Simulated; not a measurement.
# ZnGe, PBE: a self-consistent calculation at fixed positions

Program: an electronic-structure code (development build), plane waves with its own PAW datasets. The cell is a known structure type with other elements put in, at an estimated volume. It was generated, and needn't be a real material.

## Input

Lengths are in Å, energies in eV and positions fractional. Keys for the starting density, mixing and convergence are left out.

```yaml
crystal:
  lattice:
    - [3.099371, 0.0, 0.0]
    - [0.0, 3.099371, 0.0]
    - [0.0, 0.0, 3.099371]
  atoms:
    - { symbol: Zn, position: [0.5, 0.5, 0.5] }
    - { symbol: Ge, position: [0.0, 0.0, 0.0] }
kpoints:
  mp_grid: { grid: [6, 6, 6], shift: [0.5, 0.5, 0.5] }
magnetization:
  spin_polarized: false
scf:
  occupations: { method: fermi_dirac, width: 0.0878 }
  lower_state_search: "off"
hamiltonian:
  pseudopotentials: { kind: paw }
  xc: pbe
basis:
  ecutwfc: 420
```

## Result

- Free energy: -7613.3064 eV per cell, -3806.6532 eV per atom (its zero depends on the PAW datasets)
- Energy extrapolated to zero smearing: -7613.2965 eV per cell
- Valence electrons: 26
- k-points at the start of the run: 10
- Spin: not polarised

Electrons near each atom are the smooth valence density's integral over a sphere (radii in Å: Zn 1.40, Ge 1.40). The spheres may overlap, only waves up to 11 Å⁻¹ are summed, and the values aren't ionic charges.

| Atom | Electrons |
|---|---|
| Zn 1 | 11.39 |
| Ge 2 | 12.94 |

Long-wave Fourier components of the smooth valence density, as its integral over the cell times exp(-iG·r), in electrons:

| h k l | d, Å | Re | Im |
|---|---|---|---|
| 0 0 1 | 3.099 | 1.25 | 0.00 |
| 0 1 0 | 3.099 | 1.25 | 0.00 |
| 1 0 0 | 3.099 | 1.25 | 0.00 |
| 0 1 1 | 2.192 | 14.6 | 0.00 |
| 0 1 -1 | 2.192 | 14.6 | 0.00 |
| 1 0 1 | 2.192 | 14.6 | 0.00 |
| 1 0 -1 | 2.192 | 14.6 | 0.00 |
| 1 1 0 | 2.192 | 14.6 | 0.00 |
| 1 -1 0 | 2.192 | 14.6 | 0.00 |
| 1 1 1 | 1.789 | 0.88 | 0.00 |
| 1 1 -1 | 1.789 | 0.88 | 0.00 |
| 1 -1 1 | 1.789 | 0.88 | 0.00 |
| 1 -1 -1 | 1.789 | 0.88 | 0.00 |
| 0 0 2 | 1.550 | 10.8 | 0.00 |

This state isn't known to be the ground state.
